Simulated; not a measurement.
# O8Mg2Na4Si2, r2SCAN: a self-consistent calculation at fixed positions

Program: an electronic-structure code (development build), plane waves with its own PAW datasets. The cell matches entry 2106243 of the Crystallography Open Database, at 0.972 times its volume per atom.

## Input

Lengths are in Å, energies in eV and positions fractional. Keys for the starting density, mixing and convergence are left out.

```yaml
crystal:
  lattice:
    - [6.9494886, 0.0, 0.0]
    - [0.0, 5.43278624, 0.0]
    - [0.00272432, 0.0, 5.21087812]
  atoms:
    - { symbol: O, position: [0.71678, 0.60026, 0.43548] }
    - { symbol: O, position: [0.21678, 0.39974, 0.93548] }
    - { symbol: O, position: [0.27791, 0.71452, 0.31204] }
    - { symbol: O, position: [0.77791, 0.28548, 0.81204] }
    - { symbol: Mg, position: [0.0, 0.18612, 0.0] }
    - { symbol: Mg, position: [0.5, 0.81388, 0.5] }
    - { symbol: O, position: [0.93827, 0.21182, 0.36245] }
    - { symbol: O, position: [0.43827, 0.78818, 0.86245] }
    - { symbol: O, position: [0.55832, 0.15553, 0.42645] }
    - { symbol: O, position: [0.05832, 0.84447, 0.92645] }
    - { symbol: Na, position: [0.49469, 0.18565, 0.98922] }
    - { symbol: Na, position: [0.99469, 0.81435, 0.48922] }
    - { symbol: Na, position: [0.7499, 0.6718, 0.98468] }
    - { symbol: Na, position: [0.2499, 0.3282, 0.48468] }
    - { symbol: Si, position: [0.24768, 0.68748, 0.00561] }
    - { symbol: Si, position: [0.74768, 0.31252, 0.50561] }
kpoints:
  mp_grid: { grid: [3, 4, 4], shift: [0.5, 0.5, 0.5] }
magnetization:
  spin_polarized: false
scf:
  occupations: { method: fermi_dirac }
  lower_state_search: "off"
hamiltonian:
  pseudopotentials: { kind: paw }
  xc: r2scan
basis:
  ecutwfc: 500
```

## Result

- Free energy: -15655.8784 eV per cell, -978.4924 eV per atom (its zero depends on the PAW datasets)
- Energy extrapolated to zero smearing: -15655.8784 eV per cell
- Valence electrons: 112
- k-points at the start of the run: 12
- Spin: not polarised

Electrons near each atom are the smooth valence density's integral over a sphere (radii in Å: O 0.95, Mg 1.40, Na 1.40, Si 1.40). The spheres may overlap, only waves up to 11 Å⁻¹ are summed, and the values aren't ionic charges.

| Atom | Electrons |
|---|---|
| O 1 | 5.90 |
| O 2 | 5.90 |
| O 3 | 5.92 |
| O 4 | 5.92 |
| Mg 5 | 10.07 |
| Mg 6 | 10.07 |
| O 7 | 5.90 |
| O 8 | 5.90 |
| O 9 | 5.90 |
| O 10 | 5.90 |
| Na 11 | 8.50 |
| Na 12 | 8.50 |
| Na 13 | 8.41 |
| Na 14 | 8.41 |
| Si 15 | 7.52 |
| Si 16 | 7.52 |

Long-wave Fourier components of the smooth valence density, as its integral over the cell times exp(-iG·r), in electrons:

| h k l | d, Å | Re | Im |
|---|---|---|---|
| 0 1 0 | 5.433 | 0.93 | 0.00 |
| 1 1 0 | 4.280 | 1.15 | -5.53 |
| 1 -1 0 | 4.280 | -1.15 | 5.53 |
| 1 0 1 | 4.170 | 4.07 | -2.49 |
| 1 0 -1 | 4.168 | 8.83 | 0.53 |
| 0 1 1 | 3.761 | 0.06 | -7.31 |
| 0 1 -1 | 3.761 | -0.06 | -7.31 |
| 2 0 0 | 3.475 | 8.57 | 0.57 |
| 1 1 1 | 3.308 | 3.00 | -2.61 |
| 1 -1 1 | 3.308 | 3.00 | -2.61 |
| 1 1 -1 | 3.307 | 0.65 | -1.12 |
| 1 -1 -1 | 3.307 | 0.65 | -1.12 |
| 2 1 0 | 2.927 | 31.6 | 0.78 |
| 2 -1 0 | 2.927 | 31.6 | 0.78 |

This state isn't known to be the ground state.
